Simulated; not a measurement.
# NdBr3Cs, PBE +U with spin-orbit coupling: a self-consistent calculation at fixed positions

Program: an electronic-structure code (development build), plane waves with its own PAW datasets. The cell is a known structure type with other elements put in, at an estimated volume. It was generated, and needn't be a real material.

## Input

Lengths are in Å, energies in eV and positions fractional. Keys for the starting density, mixing and convergence are left out.

```yaml
crystal:
  lattice:
    - [6.17333571, 0.0, 0.0]
    - [0.0, 6.17333571, 0.0]
    - [0.0, 0.0, 6.17333571]
  atoms:
    - { symbol: Nd, position: [0.0, 0.0, 0.0] }
    - { symbol: Br, position: [0.5, 0.0, 0.0] }
    - { symbol: Br, position: [0.0, 0.5, 0.0] }
    - { symbol: Br, position: [0.0, 0.0, 0.5] }
    - { symbol: Cs, position: [0.5, 0.5, 0.5] }
kpoints:
  mp_grid: { grid: [3, 3, 3], shift: [0.0, 0.0, 0.0] }
magnetization:
  noncollinear: true
  spin_orbit: true
scf:
  occupations: { method: fermi_dirac }
hamiltonian:
  pseudopotentials: { kind: paw_fr }
  xc: pbe
  hubbard:
    projectors: all-electron-ortho-atomic
    sites: [{ species: Nd, l: f, u: 5.34, j: 0.58 }]
    double_counting: amf
basis:
  ecutwfc: 420
```

## Result

- Free energy: -21377.6738 eV per cell, -4275.5348 eV per atom (its zero depends on the PAW datasets)
- Energy extrapolated to zero smearing: -21377.6732 eV per cell
- Valence electrons: 44
- k-points at the start of the run: 14 (the crystal's symmetry wasn't imposed)
- Spin: spinor wavefunctions, with every site's spin moment under 0.01 μB

Electrons near each atom are the smooth valence density's integral over a sphere (radii in Å: Nd 1.40, Br 1.40, Cs 1.40). The spheres may overlap, only waves up to 11 Å⁻¹ are summed, and the values aren't ionic charges.

| Atom | Electrons |
|---|---|
| Nd 1 | 11.63 |
| Br 2 | 6.09 |
| Br 3 | 6.09 |
| Br 4 | 6.09 |
| Cs 5 | 6.66 |

Eigenvalues of the Hubbard occupation matrices (spin and orbital together):

- Nd 1 4f: 0.00 0.00 0.00 0.00 0.00 0.00 0.00 0.00 0.01 0.01 0.99 0.99 0.99 0.99

Long-wave Fourier components of the smooth valence density, as its integral over the cell times exp(-iG·r), in electrons:

| h k l | d, Å | Re | Im |
|---|---|---|---|
| 0 0 1 | 6.173 | 10.5 | 0.00 |
| 0 1 0 | 6.173 | 10.5 | 0.00 |
| 1 0 0 | 6.173 | 10.5 | 0.00 |
| 0 1 1 | 4.365 | 9.75 | 0.00 |
| 0 1 -1 | 4.365 | 9.76 | 0.00 |
| 1 0 1 | 4.365 | 9.75 | 0.00 |
| 1 0 -1 | 4.365 | 9.76 | 0.00 |
| 1 1 0 | 4.365 | 9.76 | 0.00 |
| 1 -1 0 | 4.365 | 9.75 | 0.00 |
| 1 1 1 | 3.564 | -7.31 | 0.00 |
| 1 1 -1 | 3.564 | -7.32 | 0.00 |
| 1 -1 1 | 3.564 | -7.31 | 0.00 |
| 1 -1 -1 | 3.564 | -7.31 | 0.00 |
| 0 0 2 | 3.087 | 19.4 | 0.00 |

A later search on this cell and these settings reached a lower state, so the state above isn't the ground state. An open f shell has many self-consistent states, and a run often ends in a higher one.
